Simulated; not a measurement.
# Sr4Mo2Fe2O12, PBE +U: a self-consistent calculation at fixed positions

Program: an electronic-structure code (development build), plane waves with its own PAW datasets. The cell is a known structure type with other elements put in, at an estimated volume. It was generated, and needn't be a real material.

## Input

Lengths are in Å, energies in eV and positions fractional. Keys for the starting density, mixing and convergence are left out.

```yaml
crystal:
  lattice:
    - [2.78349003, 8.35310288, -3.96174378]
    - [5.56970182, 0.0, 0.0]
    - [-2.78274994, 2.78522096, 3.96174378]
  atoms:
    - { symbol: Sr, position: [0.37525, 0.7505, 0.87245] }
    - { symbol: Sr, position: [0.87525, 0.7505, 0.37245] }
    - { symbol: Sr, position: [0.12475, 0.2495, 0.62755] }
    - { symbol: Sr, position: [0.62475, 0.2495, 0.12755] }
    - { symbol: Mo, position: [0.0, 0.0, 0.0], spin: 2.0 }
    - { symbol: Mo, position: [0.5, 0.0, 0.5], spin: -2.0 }
    - { symbol: Fe, position: [0.25, 0.5, 0.25], spin: 4.0 }
    - { symbol: Fe, position: [0.75, 0.5, 0.75], spin: -4.0 }
    - { symbol: O, position: [0.380835, 0.23293, 0.870495] }
    - { symbol: O, position: [0.880835, 0.23293, 0.370495] }
    - { symbol: O, position: [0.119165, 0.76707, 0.629505] }
    - { symbol: O, position: [0.619165, 0.76707, 0.129505] }
    - { symbol: O, position: [0.10942, 0.26875, 0.10042] }
    - { symbol: O, position: [0.60942, 0.26875, 0.60042] }
    - { symbol: O, position: [0.39058, 0.73125, 0.39958] }
    - { symbol: O, position: [0.89058, 0.73125, 0.89958] }
    - { symbol: O, position: [0.12937, 0.78411, 0.14491] }
    - { symbol: O, position: [0.62937, 0.78411, 0.64491] }
    - { symbol: O, position: [0.37063, 0.21589, 0.35509] }
    - { symbol: O, position: [0.87063, 0.21589, 0.85509] }
kpoints:
  mp_grid: { grid: [2, 4, 4], shift: [0.0, 0.5, 0.5] }
magnetization:
  spin_polarized: true
scf:
  occupations: { method: gaussian, width: 0.1687 }
hamiltonian:
  pseudopotentials: { kind: paw }
  xc: pbe
  hubbard:
    projectors: all-electron-ortho-atomic
    sites: [{ species: Fe, l: d, u_eff: 4.7 }]
basis:
  ecutwfc: 420
```

## Result

- Free energy: -39871.3999 eV per cell, -1993.5700 eV per atom (its zero depends on the PAW datasets)
- Energy extrapolated to zero smearing: -39871.3999 eV per cell
- Valence electrons: 172
- k-points at the start of the run: 16
- Spin: collinear
- Total spin moment of the cell: about 0.0 μB

Electrons near each atom are the smooth valence density's integral over a sphere (radii in Å: Sr 1.40, Mo 1.40, Fe 1.40, O 0.95). The spheres may overlap, only waves up to 11 Å⁻¹ are summed, and the values aren't ionic charges. The spin moments are the program's own, from other spheres that don't overlap.

| Atom | Electrons | Spin moment, μB |
|---|---|---|
| Sr 1 | 8.05 | 0.00 |
| Sr 2 | 8.05 | 0.00 |
| Sr 3 | 8.05 | 0.00 |
| Sr 4 | 8.05 | 0.00 |
| Mo 5 | 13.64 | 0.00 |
| Mo 6 | 13.64 | 0.00 |
| Fe 7 | 15.94 | 3.39 |
| Fe 8 | 15.94 | -3.39 |
| O 9 | 5.74 | 0.03 |
| O 10 | 5.74 | -0.03 |
| O 11 | 5.74 | 0.03 |
| O 12 | 5.74 | -0.03 |
| O 13 | 5.74 | 0.03 |
| O 14 | 5.74 | -0.03 |
| O 15 | 5.74 | 0.03 |
| O 16 | 5.74 | -0.03 |
| O 17 | 5.74 | 0.03 |
| O 18 | 5.74 | -0.03 |
| O 19 | 5.74 | 0.03 |
| O 20 | 5.74 | -0.03 |

Long-wave Fourier components of the smooth valence density, as the integral over the cell of the density times exp(-iG·r), in electrons:

| h k l | d, Å | Re | Im |
|---|---|---|---|
| 0 1 0 | 4.558 | -1.93 | 0.00 |
| 1 0 1 | 4.557 | -4.01 | 0.00 |
| 2 0 0 | 4.556 | -1.67 | 0.00 |
| 1 1 -1 | 4.556 | -9.07 | 0.00 |
| 1 0 -1 | 3.962 | 40.7 | 0.00 |
| 2 1 0 | 3.938 | 39.9 | 0.00 |
| 1 -1 1 | 3.938 | 39.2 | 0.00 |
| 1 1 1 | 2.794 | 34.4 | 0.00 |
| 2 -1 0 | 2.793 | 35.2 | 0.00 |
| 0 1 -2 | 2.793 | 33.6 | 0.00 |
| 3 1 -1 | 2.792 | 35.0 | 0.00 |
| 1 2 -1 | 2.785 | 36.7 | 0.00 |
| 3 0 1 | 2.785 | 37.2 | 0.00 |
| 1 -1 -1 | 2.387 | -7.02 | 0.00 |

This state isn't known to be the ground state.
